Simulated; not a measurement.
# P4Ni4Y2, PBE: a self-consistent calculation at fixed positions

Program: an electronic-structure code (development build), plane waves with its own PAW datasets. The cell is strained, with displaced atoms. It was generated, and needn't be a real material.

## Input

Lengths are in Å, energies in eV and positions fractional. Keys for the starting density, mixing and convergence are left out.

```yaml
crystal:
  lattice:
    - [-1.938407, 1.912723, 4.677218]
    - [3.870483, 0.015534, -0.009042]
    - [1.969475, 5.808259, -4.693354]
  atoms:
    - { symbol: P, position: [0.056145, 0.341066, 0.323413] }
    - { symbol: P, position: [0.558208, 0.38354, 0.79437] }
    - { symbol: P, position: [0.442184, 0.655736, 0.188085] }
    - { symbol: P, position: [0.938353, 0.64085, 0.686362] }
    - { symbol: Ni, position: [0.12599, 0.217905, 0.628058] }
    - { symbol: Ni, position: [0.617335, 0.22748, 0.118544] }
    - { symbol: Ni, position: [0.381787, 0.753748, 0.876652] }
    - { symbol: Ni, position: [0.885502, 0.777166, 0.378462] }
    - { symbol: "Y", position: [0.008474, 0.999745, 0.003694] }
    - { symbol: "Y", position: [0.508326, 0.006275, 0.496908] }
kpoints:
  mp_grid: { grid: [4, 5, 3], shift: [0.0, 0.0, 0.0] }
magnetization:
  spin_polarized: false
scf:
  occupations: { method: fermi_dirac }
  lower_state_search: "off"
hamiltonian:
  pseudopotentials: { kind: paw }
  xc: pbe
basis:
  ecutwfc: 420
```

## Result

- Free energy: -34088.6023 eV per cell, -3408.8602 eV per atom (its zero depends on the PAW datasets)
- Energy extrapolated to zero smearing: -34088.5445 eV per cell
- Valence electrons: 114
- k-points at the start of the run: 31
- Spin: not polarised

Electrons near each atom are the smooth valence density's integral over a sphere (radii in Å: P 1.39, Ni 1.38, Y 1.40). The spheres may overlap, only waves up to 11 Å⁻¹ are summed, and the values aren't ionic charges.

| Atom | Electrons |
|---|---|
| P 1 | 5.22 |
| P 2 | 5.09 |
| P 3 | 5.13 |
| P 4 | 5.19 |
| Ni 5 | 18.44 |
| Ni 6 | 18.25 |
| Ni 7 | 18.21 |
| Ni 8 | 18.42 |
| Y 9 | 8.98 |
| Y 10 | 9.03 |

Long-wave Fourier components of the smooth valence density, as its integral over the cell times exp(-iG·r), in electrons:

| h k l | d, Å | Re | Im |
|---|---|---|---|
| 0 0 1 | 7.147 | -0.17 | 0.71 |
| 1 0 0 | 4.841 | -0.39 | -0.81 |
| 1 0 -1 | 4.677 | -48.3 | 0.06 |
| 1 -1 -1 | 3.582 | -1.37 | -0.36 |
| 0 0 2 | 3.574 | 7.24 | -0.24 |
| 0 1 0 | 3.570 | 14.5 | 0.23 |
| 1 0 1 | 3.563 | 2.99 | -0.81 |
| 0 1 1 | 3.409 | -1.78 | -1.66 |
| 1 -1 0 | 3.393 | 2.56 | -0.02 |
| 1 0 -2 | 3.372 | -0.34 | 0.36 |
| 1 -1 -2 | 3.041 | 1.66 | -1.10 |
| 0 1 -1 | 3.015 | -1.94 | 1.46 |
| 0 1 2 | 2.744 | -36.4 | -1.93 |
| 1 -1 1 | 2.722 | -36.9 | 2.92 |

This state isn't known to be the ground state.
